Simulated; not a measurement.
# LaHg2, PBE: a self-consistent calculation at fixed positions

Program: an electronic-structure code (development build), plane waves with its own PAW datasets. The cell is strained, with displaced atoms. It was generated, and needn't be a real material.

## Input

Lengths are in Å, energies in eV and positions fractional. Keys for the starting density, mixing and convergence are left out.

```yaml
crystal:
  lattice:
    - [2.49352, 4.405283, 0.002978]
    - [-2.495759, 4.406575, -0.063144]
    - [0.048544, -0.025503, 3.692081]
  atoms:
    - { symbol: La, position: [0.921933, 0.034908, 0.915755] }
    - { symbol: Hg, position: [0.339569, 0.280916, 0.492991] }
    - { symbol: Hg, position: [0.708307, 0.636912, 0.443475] }
kpoints:
  mp_grid: { grid: [4, 4, 5], shift: [0.5, 0.0, 0.0] }
magnetization:
  spin_polarized: false
scf:
  occupations: { method: fermi_dirac }
  lower_state_search: "off"
hamiltonian:
  pseudopotentials: { kind: paw }
  xc: pbe
basis:
  ecutwfc: 420
```

## Result

- Free energy: -33878.0585 eV per cell, -11292.6862 eV per atom (its zero depends on the PAW datasets)
- Energy extrapolated to zero smearing: -33878.0236 eV per cell
- Valence electrons: 51
- k-points at the start of the run: 40
- Spin: not polarised

Electrons near each atom are the smooth valence density's integral over a sphere (radii in Å: La 1.40, Hg 1.40). The spheres may overlap, only waves up to 11 Å⁻¹ are summed, and the values aren't ionic charges.

| Atom | Electrons |
|---|---|
| La 1 | 8.21 |
| Hg 2 | 18.70 |
| Hg 3 | 18.69 |

Long-wave Fourier components of the smooth valence density, as its integral over the cell times exp(-iG·r), in electrons:

| h k l | d, Å | Re | Im |
|---|---|---|---|
| 1 1 0 | 4.406 | -14.2 | -0.45 |
| 0 1 0 | 4.341 | -7.07 | -4.97 |
| 1 0 0 | 4.340 | -6.85 | 4.98 |
| 0 0 1 | 3.691 | -23.5 | -2.95 |
| 0 1 -1 | 2.854 | 9.61 | -2.04 |
| 1 1 -1 | 2.849 | 21.5 | -2.58 |
| 1 0 1 | 2.834 | 14.6 | 3.63 |
| 1 1 1 | 2.810 | 14.1 | 6.22 |
| 1 0 -1 | 2.789 | 9.03 | -2.21 |
| 0 1 1 | 2.772 | 15.2 | 6.95 |
| 1 2 0 | 2.531 | 21.9 | 7.45 |
| 2 1 0 | 2.531 | 22.2 | 1.09 |
| 1 -1 0 | 2.494 | 21.1 | -6.44 |
| 2 2 0 | 2.203 | -1.04 | 0.44 |

This state isn't known to be the ground state.
